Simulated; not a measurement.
# CsGe2In9, r2SCAN: a self-consistent calculation at fixed positions

Program: an electronic-structure code (development build), plane waves with its own PAW datasets. The cell is a known structure type with other elements put in, at an estimated volume. It was generated, and needn't be a real material.

## Input

Lengths are in Å, energies in eV and positions fractional. Keys for the starting density, mixing and convergence are left out.

```yaml
crystal:
  lattice:
    - [4.568616, 7.913072, 0.0]
    - [-4.568616, 7.913072, 0.0]
    - [0.0, 0.0, 4.402999]
  atoms:
    - { symbol: Cs, position: [0.0, 0.0, 0.0] }
    - { symbol: Ge, position: [0.3333, 0.3334, 0.0] }
    - { symbol: Ge, position: [0.6666, 0.6667, 0.0] }
    - { symbol: In, position: [0.2084, 0.20839, 0.5] }
    - { symbol: In, position: [0.79161, 0.41679, 0.5] }
    - { symbol: In, position: [0.58321, 0.2084, 0.5] }
    - { symbol: In, position: [0.7916, 0.79161, 0.5] }
    - { symbol: In, position: [0.20839, 0.58321, 0.5] }
    - { symbol: In, position: [0.41679, 0.7916, 0.5] }
    - { symbol: In, position: [0.0, 0.5, 0.0] }
    - { symbol: In, position: [0.5, 0.5, 0.0] }
    - { symbol: In, position: [0.5, 0.0, 0.0] }
kpoints:
  mp_grid: { grid: [3, 3, 4], shift: [0.0, 0.0, 0.5] }
magnetization:
  spin_polarized: false
scf:
  occupations: { method: fermi_dirac, width: 0.0416 }
  lower_state_search: "off"
hamiltonian:
  pseudopotentials: { kind: paw }
  xc: r2scan
basis:
  ecutwfc: 500
```

## Result

- Free energy: -64796.4672 eV per cell, -5399.7056 eV per atom (its zero depends on the PAW datasets)
- Energy extrapolated to zero smearing: -64796.4449 eV per cell
- Valence electrons: 154
- k-points at the start of the run: 8
- Spin: not polarised

Electrons near each atom are the smooth valence density's integral over a sphere (radii in Å: Cs 1.40, Ge 1.40, In 1.40). The spheres may overlap, only waves up to 11 Å⁻¹ are summed, and the values aren't ionic charges.

| Atom | Electrons |
|---|---|
| Cs 1 | 6.68 |
| Ge 2 | 13.05 |
| Ge 3 | 13.05 |
| In 4 | 11.41 |
| In 5 | 11.42 |
| In 6 | 11.42 |
| In 7 | 11.41 |
| In 8 | 11.42 |
| In 9 | 11.42 |
| In 10 | 11.54 |
| In 11 | 11.54 |
| In 12 | 11.54 |

Long-wave Fourier components of the smooth valence density, as its integral over the cell times exp(-iG·r), in electrons:

| h k l | d, Å | Re | Im |
|---|---|---|---|
| 0 1 0 | 7.913 | -25.8 | 0.00 |
| 1 0 0 | 7.913 | -25.8 | 0.00 |
| 1 1 0 | 7.913 | -25.8 | 0.00 |
| 1 -1 0 | 4.569 | 10.2 | 0.01 |
| 1 2 0 | 4.569 | 10.2 | -0.01 |
| 2 1 0 | 4.569 | 10.2 | 0.01 |
| 0 0 1 | 4.403 | -1.19 | 0.00 |
| 0 2 0 | 3.957 | -1.59 | 0.01 |
| 2 0 0 | 3.957 | -1.59 | -0.01 |
| 2 2 0 | 3.957 | -1.61 | 0.00 |
| 0 1 1 | 3.848 | -9.31 | 0.00 |
| 0 1 -1 | 3.848 | -9.31 | 0.00 |
| 1 0 1 | 3.848 | -9.31 | 0.00 |
| 1 0 -1 | 3.848 | -9.31 | 0.00 |

This state isn't known to be the ground state.
